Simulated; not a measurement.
# Sr2Al4, PBE: a self-consistent calculation at fixed positions

Program: an electronic-structure code (development build), plane waves with its own PAW datasets. The cell is a known structure type with other elements put in, then strained and with its atoms displaced. It was generated, and needn't be a real material.

## Input

Lengths are in Å, energies in eV and positions fractional. Keys for the starting density, mixing and convergence are left out.

```yaml
crystal:
  lattice:
    - [0.064395, 4.156453, 4.128235]
    - [4.093572, 0.065502, 4.127128]
    - [4.174382, 4.236156, -0.015308]
  atoms:
    - { symbol: Sr, position: [0.122948, 0.132458, 0.107938] }
    - { symbol: Sr, position: [0.933565, 0.904406, 0.824998] }
    - { symbol: Al, position: [0.519271, 0.438304, 0.4903] }
    - { symbol: Al, position: [0.024021, 0.417191, 0.519734] }
    - { symbol: Al, position: [0.555267, 0.503154, 0.987114] }
    - { symbol: Al, position: [0.488338, 0.943797, 0.496975] }
kpoints:
  mp_grid: { grid: [4, 4, 4], shift: [0.5, 0.0, 0.5] }
magnetization:
  spin_polarized: false
scf:
  occupations: { method: fermi_dirac }
  lower_state_search: "off"
hamiltonian:
  pseudopotentials: { kind: paw }
  xc: pbe
basis:
  ecutwfc: 420
```

## Result

- Free energy: -9238.7242 eV per cell, -1539.7874 eV per atom (its zero depends on the PAW datasets)
- Energy extrapolated to zero smearing: -9238.6696 eV per cell
- Valence electrons: 32
- k-points at the start of the run: 32
- Spin: not polarised

Electrons near each atom are the smooth valence density's integral over a sphere (radii in Å: Sr 1.40, Al 1.40). The spheres may overlap, only waves up to 11 Å⁻¹ are summed, and the values aren't ionic charges.

| Atom | Electrons |
|---|---|
| Sr 1 | 8.15 |
| Sr 2 | 8.20 |
| Al 3 | 1.98 |
| Al 4 | 2.06 |
| Al 5 | 1.99 |
| Al 6 | 2.02 |

Long-wave Fourier components of the smooth valence density, as its integral over the cell times exp(-iG·r), in electrons:

| h k l | d, Å | Re | Im |
|---|---|---|---|
| 0 0 1 | 4.840 | 5.38 | 2.10 |
| 1 1 1 | 4.816 | -5.15 | 0.82 |
| 1 0 0 | 4.717 | 8.23 | -1.66 |
| 0 1 0 | 4.715 | 7.46 | -2.07 |
| 1 0 1 | 4.162 | 1.20 | 0.85 |
| 1 1 0 | 4.135 | 3.22 | -2.17 |
| 0 1 1 | 4.100 | -0.58 | 0.50 |
| 1 1 2 | 2.973 | -9.00 | -1.33 |
| 0 1 -1 | 2.938 | 8.20 | -2.50 |
| 2 1 1 | 2.929 | -7.89 | 2.35 |
| 1 0 -1 | 2.917 | 7.85 | -3.04 |
| 1 2 1 | 2.906 | -8.54 | 2.12 |
| 1 -1 0 | 2.871 | 8.57 | -0.48 |
| 1 0 2 | 2.533 | -5.44 | -1.31 |

This state isn't known to be the ground state.
